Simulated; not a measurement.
# Sc4Re8, a composed functional: a self-consistent calculation at fixed positions

Program: an electronic-structure code (development build), plane waves with its own PAW datasets. The cell is a known structure type with other elements put in, at an estimated volume. It was generated, and needn't be a real material.

## Input

Lengths are in Å, energies in eV and positions fractional. Keys for the starting density, mixing and convergence are left out.

```yaml
crystal:
  lattice:
    - [5.368344, 0.0, 0.0]
    - [-2.684172, 4.649123, 0.0]
    - [0.0, 0.0, 8.76833]
  atoms:
    - { symbol: Sc, position: [0.3333, 0.6667, 0.058] }
    - { symbol: Sc, position: [0.6666, 0.3333, 0.558] }
    - { symbol: Sc, position: [0.3333, 0.6667, 0.442] }
    - { symbol: Sc, position: [0.6667, 0.3334, 0.942] }
    - { symbol: Re, position: [0.833, 0.666, 0.25] }
    - { symbol: Re, position: [0.167, 0.833, 0.75] }
    - { symbol: Re, position: [0.334, 0.167, 0.25] }
    - { symbol: Re, position: [0.167, 0.334, 0.75] }
    - { symbol: Re, position: [0.833, 0.167, 0.25] }
    - { symbol: Re, position: [0.666, 0.833, 0.75] }
    - { symbol: Re, position: [0.0, 0.0, 0.0] }
    - { symbol: Re, position: [0.0, 0.0, 0.5] }
kpoints:
  mp_grid: { grid: [4, 4, 2], shift: [0.0, 0.0, 0.5] }
magnetization:
  spin_polarized: false
scf:
  occupations: { method: fermi_dirac }
  lower_state_search: "off"
hamiltonian:
  pseudopotentials: { kind: paw }
  xc: { exchange: { b88: 0.79, rpbe: 0.21 }, correlation: pbe }
basis:
  ecutwfc: 420
```

## Result

- Free energy: -95772.5179 eV per cell, -7981.0432 eV per atom (its zero depends on the PAW datasets)
- Energy extrapolated to zero smearing: -95772.3770 eV per cell
- Valence electrons: 164
- k-points at the start of the run: 10
- Spin: not polarised

Electrons near each atom are the smooth valence density's integral over a sphere (radii in Å: Sc 1.40, Re 1.40). The spheres may overlap, only waves up to 11 Å⁻¹ are summed, and the values aren't ionic charges.

| Atom | Electrons |
|---|---|
| Sc 1 | 9.51 |
| Sc 2 | 9.51 |
| Sc 3 | 9.51 |
| Sc 4 | 9.51 |
| Re 5 | 13.74 |
| Re 6 | 13.74 |
| Re 7 | 13.74 |
| Re 8 | 13.74 |
| Re 9 | 13.74 |
| Re 10 | 13.74 |
| Re 11 | 13.74 |
| Re 12 | 13.74 |

Long-wave Fourier components of the smooth valence density, as its integral over the cell times exp(-iG·r), in electrons:

| h k l | d, Å | Re | Im |
|---|---|---|---|
| 0 1 0 | 4.649 | 17.4 | 0.00 |
| 1 0 0 | 4.649 | 17.4 | 0.00 |
| 1 -1 0 | 4.649 | 17.4 | -0.01 |
| 0 0 2 | 4.384 | -20.1 | 0.00 |
| 0 1 1 | 4.107 | -8.89 | 0.00 |
| 0 1 -1 | 4.107 | 8.88 | 0.00 |
| 1 0 1 | 4.107 | 8.89 | 0.00 |
| 1 0 -1 | 4.107 | -8.88 | 0.00 |
| 1 -1 1 | 4.107 | -8.88 | 0.00 |
| 1 -1 -1 | 4.107 | 8.88 | 0.00 |
| 0 1 2 | 3.190 | -0.97 | 0.00 |
| 0 1 -2 | 3.190 | -0.97 | 0.00 |
| 1 0 2 | 3.190 | -0.97 | 0.00 |
| 1 0 -2 | 3.190 | -0.97 | 0.00 |

This state isn't known to be the ground state.
